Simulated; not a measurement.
# As4H12Pb10O10, r2SCAN: a self-consistent calculation at fixed positions

Program: an electronic-structure code (development build), plane waves with its own PAW datasets. The cell is a stack of two films. It was generated, and needn't be a real material.

## Input

Lengths are in Å, energies in eV and positions fractional. Keys for the starting density, mixing and convergence are left out.

```yaml
crystal:
  lattice:
    - [4.615476, -0.013391, 0.062841]
    - [-1.159172, 4.189131, -0.01047]
    - [0.437221, 0.039463, 32.027302]
  atoms:
    - { symbol: As, position: [0.835521, 0.365404, 0.074636] }
    - { symbol: As, position: [0.563775, 0.714171, 0.218443] }
    - { symbol: As, position: [0.533182, 0.688754, 0.003937] }
    - { symbol: As, position: [0.241593, 0.024902, 0.155422] }
    - { symbol: H, position: [0.714676, 0.078031, 0.029338] }
    - { symbol: H, position: [0.452642, 0.463318, 0.165123] }
    - { symbol: H, position: [0.67096, 0.598783, 0.060952] }
    - { symbol: H, position: [0.362764, 0.981949, 0.19642] }
    - { symbol: H, position: [0.573003, 0.112299, 0.115677] }
    - { symbol: H, position: [0.298902, 0.463743, 0.255275] }
    - { symbol: H, position: [0.009687, 0.607673, 0.140285] }
    - { symbol: H, position: [0.700953, 0.964798, 0.277589] }
    - { symbol: H, position: [0.08229, 0.144776, 0.092481] }
    - { symbol: H, position: [0.782699, 0.505221, 0.235363] }
    - { symbol: H, position: [0.199136, 0.663933, 0.053045] }
    - { symbol: H, position: [0.934411, 0.035733, 0.184607] }
    - { symbol: Pb, position: [0.868198, 0.549873, 0.384002] }
    - { symbol: Pb, position: [0.860623, 0.554253, 0.524369] }
    - { symbol: Pb, position: [0.904957, 0.540439, 0.669404] }
    - { symbol: Pb, position: [0.824416, 0.541779, 0.816719] }
    - { symbol: Pb, position: [0.833778, 0.491638, 0.949806] }
    - { symbol: Pb, position: [0.284506, 0.026124, 0.322139] }
    - { symbol: Pb, position: [0.316742, 0.986708, 0.455634] }
    - { symbol: Pb, position: [0.349501, 0.043342, 0.601236] }
    - { symbol: Pb, position: [0.34837, 0.014594, 0.745334] }
    - { symbol: Pb, position: [0.355599, 0.033174, 0.876128] }
    - { symbol: O, position: [0.845607, 0.054226, 0.35996] }
    - { symbol: O, position: [0.850794, 0.028001, 0.484498] }
    - { symbol: O, position: [0.82764, 0.010664, 0.630638] }
    - { symbol: O, position: [0.833842, 0.980864, 0.782138] }
    - { symbol: O, position: [0.851471, 0.068364, 0.916169] }
    - { symbol: O, position: [0.378907, 0.544934, 0.348444] }
    - { symbol: O, position: [0.317954, 0.522089, 0.494512] }
    - { symbol: O, position: [0.383106, 0.545072, 0.634331] }
    - { symbol: O, position: [0.34059, 0.547843, 0.775844] }
    - { symbol: O, position: [0.332509, 0.493339, 0.915641] }
kpoints:
  mp_grid: { grid: [4, 4, 1], shift: [0.5, 0.0, 0.5] }
magnetization:
  spin_polarized: false
scf:
  occupations: { method: fermi_dirac }
  lower_state_search: "off"
hamiltonian:
  pseudopotentials: { kind: paw }
  xc: r2scan
basis:
  ecutwfc: 500
```

## Result

- Free energy: -144521.0192 eV per cell, -4014.4728 eV per atom (its zero depends on the PAW datasets)
- Energy extrapolated to zero smearing: -144520.9313 eV per cell
- Valence electrons: 272
- k-points at the start of the run: 8
- Spin: not polarised

Electrons near each atom are the smooth valence density's integral over a sphere (radii in Å: As 1.40, H 0.66, Pb 1.40, O 0.95). The spheres may overlap, only waves up to 11 Å⁻¹ are summed, and the values aren't ionic charges.

| Atom | Electrons |
|---|---|
| As 1 | 14.18 |
| As 2 | 14.01 |
| As 3 | 13.95 |
| As 4 | 14.27 |
| H 5 | 0.58 |
| H 6 | 0.58 |
| H 7 | 0.71 |
| H 8 | 0.78 |
| H 9 | 0.59 |
| H 10 | 0.57 |
| H 11 | 0.54 |
| H 12 | 0.51 |
| H 13 | 0.59 |
| H 14 | 0.64 |
| H 15 | 0.55 |
| H 16 | 0.63 |
| Pb 17 | 11.89 |
| Pb 18 | 11.83 |
| Pb 19 | 11.80 |
| Pb 20 | 11.87 |
| Pb 21 | 11.98 |
| Pb 22 | 11.86 |
| Pb 23 | 11.84 |
| Pb 24 | 11.83 |
| Pb 25 | 11.84 |
| Pb 26 | 11.80 |
| O 27 | 5.59 |
| O 28 | 5.53 |
| O 29 | 5.52 |
| O 30 | 5.55 |
| O 31 | 5.54 |
| O 32 | 5.55 |
| O 33 | 5.54 |
| O 34 | 5.54 |
| O 35 | 5.54 |
| O 36 | 5.50 |

Long-wave Fourier components of the smooth valence density, as its integral over the cell times exp(-iG·r), in electrons:

| h k l | d, Å | Re | Im |
|---|---|---|---|
| 0 0 1 | 32.018 | -2.18 | 11.3 |
| 0 0 2 | 16.009 | 7.60 | 11.1 |
| 0 0 3 | 10.673 | -0.57 | -2.40 |
| 0 0 4 | 8.005 | -10.3 | 5.99 |
| 0 0 5 | 6.404 | 8.63 | 11.6 |
| 0 0 6 | 5.336 | 19.2 | 8.97 |
| 0 0 7 | 4.574 | -56.5 | -25.8 |
| 1 0 0 | 4.444 | -10.8 | 2.79 |
| 1 0 1 | 4.418 | -15.7 | 22.1 |
| 1 0 -1 | 4.385 | -5.65 | 8.86 |
| 1 0 2 | 4.312 | 8.82 | 19.4 |
| 1 0 -2 | 4.252 | 11.0 | 17.6 |
| 0 1 0 | 4.186 | -2.45 | 16.6 |
| 0 1 1 | 4.152 | -9.21 | -11.1 |

This state isn't known to be the ground state.
